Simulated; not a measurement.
# Cr2HgS4, PBEsol: a self-consistent calculation at fixed positions

Program: an electronic-structure code (development build), plane waves with its own PAW datasets. The cell is a known structure type with other elements put in, at an estimated volume. It was generated, and needn't be a real material.

## Input

Lengths are in Å, energies in eV and positions fractional. Keys for the starting density, mixing and convergence are left out.

```yaml
crystal:
  lattice:
    - [0.0, 5.441274, 0.0]
    - [5.441274, 0.0, 0.0]
    - [2.720637, 2.720637, -5.086322]
  atoms:
    - { symbol: Cr, position: [0.5, 0.5, 0.0], spin: 3, spin_axis: [0.90269, 0.38615, -0.18983] }
    - { symbol: Hg, position: [0.0, 0.0, 0.0] }
    - { symbol: Cr, position: [0.75, 0.25, 0.5], spin: 3, spin_axis: [-0.79901, 0.5966, -0.07512] }
    - { symbol: S, position: [0.397, 0.417, 0.726] }
    - { symbol: S, position: [0.583, 0.123, 0.274] }
    - { symbol: S, position: [0.877, 0.857, 0.726] }
    - { symbol: S, position: [0.143, 0.603, 0.274] }
kpoints:
  mp_grid: { grid: [4, 4, 4], shift: [0.0, 0.0, 0.5] }
magnetization:
  noncollinear: true
  spin_orbit: false
scf:
  occupations: { method: fermi_dirac }
hamiltonian:
  pseudopotentials: { kind: paw }
  xc: pbesol
basis:
  ecutwfc: 420
```

## Result

- Free energy: -23907.8564 eV per cell, -3415.4081 eV per atom (its zero depends on the PAW datasets)
- Energy extrapolated to zero smearing: -23907.7992 eV per cell
- Valence electrons: 72
- k-points at the start of the run: 12
- Spin: spinor wavefunctions
- Total spin moment of the cell: about (-0.5, 5.8, -1.4) μB

Electrons near each atom are the smooth valence density's integral over a sphere (radii in Å: Cr 1.40, Hg 1.40, S 1.32). The spheres may overlap, only waves up to 11 Å⁻¹ are summed, and the values aren't ionic charges. The spin moments are the program's own, under a smooth weight round each atom that overlaps its neighbours', so an atom can show some of a neighbour's spin and they needn't add up to the total.

| Atom | Electrons | Spin moment (x, y, z), μB |
|---|---|---|
| Cr 1 | 13.57 | -0.19, 2.35, -0.59 |
| Hg 2 | 18.67 | 0.00, 0.04, -0.01 |
| Cr 3 | 13.38 | -0.22, 2.64, -0.66 |
| S 4 | 5.38 | 0.00, 0.02, 0.00 |
| S 5 | 5.38 | 0.00, 0.02, 0.00 |
| S 6 | 5.38 | 0.00, 0.02, 0.00 |
| S 7 | 5.38 | 0.00, 0.02, 0.00 |

Long-wave Fourier components of the smooth valence density, as its integral over the cell times exp(-iG·r), in electrons:

| h k l | d, Å | Re | Im |
|---|---|---|---|
| 0 0 1 | 5.086 | 13.9 | 0.00 |
| 0 1 0 | 4.798 | 3.24 | -10.8 |
| 0 1 1 | 4.798 | 3.24 | 10.8 |
| 1 0 0 | 4.798 | 3.24 | 10.8 |
| 1 0 1 | 4.798 | 3.24 | -10.8 |
| 1 1 1 | 3.848 | 14.8 | 0.00 |
| 1 -1 0 | 3.848 | 14.8 | 0.00 |
| 1 1 0 | 3.068 | 31.6 | 10.5 |
| 1 1 2 | 3.068 | 31.6 | -10.5 |
| 1 -1 1 | 3.068 | 31.6 | 10.5 |
| 1 -1 -1 | 3.068 | 31.6 | -10.5 |
| 0 1 2 | 2.878 | 4.01 | -9.34 |
| 0 1 -1 | 2.878 | 4.01 | 9.34 |
| 1 0 2 | 2.878 | 4.01 | 9.34 |

This state isn't known to be the ground state.
